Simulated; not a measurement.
# Ta2Te2, a composed functional: a self-consistent calculation at fixed positions

Program: an electronic-structure code (development build), plane waves with its own PAW datasets. The cell is a known structure type with other elements put in, then strained and with its atoms displaced. It was generated, and needn't be a real material.

## Input

Lengths are in Å, energies in eV and positions fractional. Keys for the starting density, mixing and convergence are left out.

```yaml
crystal:
  lattice:
    - [2.012155, 3.35449, -0.014587]
    - [-2.083148, 3.395478, -0.03338]
    - [0.029204, -0.043038, 6.009593]
  atoms:
    - { symbol: Ta, position: [0.007546, 0.007573, 0.996746] }
    - { symbol: Ta, position: [0.01338, 0.004988, 0.505022] }
    - { symbol: Te, position: [0.318296, 0.336746, 0.244027] }
    - { symbol: Te, position: [0.657133, 0.663368, 0.762958] }
kpoints:
  mp_grid: { grid: [4, 3, 2], shift: [0, 0, 0] }
magnetization:
  spin_polarized: false
scf:
  occupations: { method: methfessel_paxton, width: 0.0116 }
hamiltonian:
  pseudopotentials: { kind: paw }
  xc:
    exchange: pbe
    correlation: pbe
    exx: { coeff: 0.184, omega: 0.263 }
basis:
  ecutwfc: 420
```

## Result

The hybrid ran on the mesh above. Its free energy and density were then corrected to a 5×5×3 mesh, by adding the change that a PBE run showed between the two meshes.

- Free energy: -33829.6342 eV per cell, -8457.4085 eV per atom (its zero depends on the PAW datasets)
- Valence electrons: 58
- k-points at the start of the run: 14
- Spin: not polarised

Electrons near each atom are the smooth valence density's integral over a sphere (radii in Å: Ta 1.40, Te 1.40). The spheres may overlap, only waves up to 11 Å⁻¹ are summed, and the values aren't ionic charges.

| Atom | Electrons |
|---|---|
| Ta 1 | 11.48 |
| Ta 2 | 11.32 |
| Te 3 | 14.49 |
| Te 4 | 14.50 |

Long-wave Fourier components of the smooth valence density, as its integral over the cell times exp(-iG·r), in electrons:

| h k l | d, Å | Re | Im |
|---|---|---|---|
| 0 0 1 | 6.009 | 1.65 | 0.54 |
| 0 1 0 | 3.533 | 4.57 | -0.63 |
| 1 0 0 | 3.469 | 5.15 | -1.83 |
| 1 1 0 | 3.374 | 4.67 | -2.40 |
| 0 1 -1 | 3.066 | 15.7 | -0.14 |
| 0 1 1 | 3.025 | -16.6 | 0.62 |
| 1 0 1 | 3.005 | -16.8 | -0.34 |
| 0 0 2 | 3.005 | -5.61 | 0.69 |
| 1 0 -1 | 3.004 | 15.7 | 1.46 |
| 1 1 -1 | 2.960 | -16.5 | -1.88 |
| 1 1 1 | 2.925 | 15.4 | 1.32 |
| 0 1 -2 | 2.306 | 17.7 | 0.13 |
| 1 0 2 | 2.272 | 13.9 | -0.49 |
| 0 1 2 | 2.272 | 14.4 | -0.69 |

This state isn't known to be the ground state.
